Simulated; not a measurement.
# GaI3, a composed functional: a self-consistent calculation at fixed positions

Program: an electronic-structure code (development build), plane waves with its own PAW datasets. The system is an isolated atom, molecule or cluster in a periodic box.

## Input

Lengths are in Å, energies in eV and positions fractional. Keys for the starting density, mixing and convergence are left out.

```yaml
crystal:
  lattice:
    - [10.315344, 0.0, 0.0]
    - [0.0, 11.411157, 0.0]
    - [0.0, 0.0, 12.402322]
  atoms:
    - { symbol: Ga, position: [0.558616038, 0.58983821, 0.515840769] }
    - { symbol: I, position: [0.395253238, 0.642702925, 0.671257288] }
    - { symbol: I, position: [0.436513612, 0.624580193, 0.328742712] }
    - { symbol: I, position: [0.604746762, 0.357297075, 0.529946224] }
kpoints:
  mp_grid: { grid: [1, 1, 1], shift: [0.0, 0.0, 0.0] }
magnetization:
  spin_polarized: true
scf:
  occupations: { method: fermi_dirac }
hamiltonian:
  pseudopotentials: { kind: paw }
  xc: { exchange: { b88: 0.45, rpbe: 0.55 }, correlation: pbesol }
total_charge: -1
basis:
  ecutwfc: 420
```

## Result

- Free energy: -26415.0052 eV per cell, -6603.7513 eV per atom (its zero depends on the PAW datasets)
- Energy extrapolated to zero smearing: -26414.9883 eV per cell
- Valence electrons: 65
- k-points at the start of the run: 1
- Spin: collinear
- Total spin moment of the cell: about 0.9 μB

Electrons near each atom are the smooth valence density's integral over a sphere (radii in Å: Ga 1.40, I 1.40). The spheres may overlap, only waves up to 11 Å⁻¹ are summed, and the values aren't ionic charges. The spin moments are the program's own, from other spheres that don't overlap.

| Atom | Electrons | Spin moment, μB |
|---|---|---|
| Ga 1 | 11.79 | 0.21 |
| I 2 | 15.12 | 0.08 |
| I 3 | 15.11 | 0.08 |
| I 4 | 15.10 | 0.08 |

Long-wave Fourier components of the smooth valence density, as its integral over the cell times exp(-iG·r), in electrons:

| h k l | d, Å | Re | Im |
|---|---|---|---|
| 0 0 1 | 12.402 | -44.7 | 4.35 |
| 0 1 0 | 11.411 | -42.9 | 18.3 |
| 1 0 0 | 10.315 | -52.6 | -1.87 |
| 0 1 1 | 8.398 | 30.7 | -7.13 |
| 0 1 -1 | 8.398 | 29.4 | -3.76 |
| 1 0 1 | 7.931 | 37.1 | -7.94 |
| 1 0 -1 | 7.931 | 35.4 | -4.67 |
| 1 1 0 | 7.652 | 52.1 | -15.6 |
| 1 -1 0 | 7.652 | 18.1 | 16.8 |
| 1 1 1 | 6.512 | -36.5 | 14.2 |
| 1 1 -1 | 6.512 | -33.4 | 6.19 |
| 1 -1 1 | 6.512 | -12.8 | -4.85 |
| 1 -1 -1 | 6.512 | -16.0 | 2.47 |
| 0 0 2 | 6.201 | 8.72 | -7.76 |

This state isn't known to be the ground state.
